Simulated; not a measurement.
# TeLi2, r2SCAN: a self-consistent calculation at fixed positions

Program: an electronic-structure code (development build), plane waves with its own PAW datasets. The cell is strained, with displaced atoms. It was generated, and needn't be a real material.

## Input

Lengths are in Å, energies in eV and positions fractional. Keys for the starting density, mixing and convergence are left out.

```yaml
crystal:
  lattice:
    - [0.018271, 3.28287, 3.272195]
    - [3.313248, -0.011095, 3.301562]
    - [3.311788, 3.310777, -0.009636]
  atoms:
    - { symbol: Te, position: [0.01004, 0.991133, 0.958741] }
    - { symbol: Li, position: [0.258389, 0.276871, 0.287982] }
    - { symbol: Li, position: [0.676897, 0.762505, 0.753238] }
kpoints:
  mp_grid: { grid: [5, 5, 5], shift: [0.0, 0.5, 0.5] }
magnetization:
  spin_polarized: false
scf:
  occupations: { method: methfessel_paxton, width: 0.1269 }
  lower_state_search: "off"
hamiltonian:
  pseudopotentials: { kind: paw }
  xc: r2scan
basis:
  ecutwfc: 500
```

## Result

- Free energy: -7408.4046 eV per cell, -2469.4682 eV per atom (its zero depends on the PAW datasets)
- Energy extrapolated to zero smearing: -7408.4046 eV per cell
- Valence electrons: 22
- k-points at the start of the run: 63
- Spin: not polarised

Electrons near each atom are the smooth valence density's integral over a sphere (radii in Å: Te 1.40, Li 1.40). The spheres may overlap, only waves up to 11 Å⁻¹ are summed, and the values aren't ionic charges.

| Atom | Electrons |
|---|---|
| Te 1 | 14.27 |
| Li 2 | 2.63 |
| Li 3 | 2.64 |

Long-wave Fourier components of the smooth valence density, as the integral over the cell of the density times exp(-iG·r), in electrons:

| h k l | d, Å | Re | Im |
|---|---|---|---|
| 0 1 0 | 3.826 | 11.2 | 0.67 |
| 0 0 1 | 3.823 | 10.6 | 3.00 |
| 1 1 1 | 3.808 | 12.6 | 2.75 |
| 1 0 0 | 3.780 | 10.3 | -0.95 |
| 0 1 1 | 3.303 | 6.08 | 4.15 |
| 1 0 1 | 3.302 | 6.49 | 1.73 |
| 1 1 0 | 3.292 | 6.59 | -0.38 |
| 0 1 -1 | 2.345 | 10.3 | -1.44 |
| 1 1 2 | 2.341 | 9.08 | 3.02 |
| 1 2 1 | 2.339 | 9.77 | 1.67 |
| 1 -1 0 | 2.329 | 10.1 | 0.16 |
| 1 0 -1 | 2.325 | 9.73 | -1.21 |
| 2 1 1 | 2.317 | 9.50 | 1.69 |
| 1 0 2 | 1.999 | 6.65 | 2.50 |

This state isn't known to be the ground state.
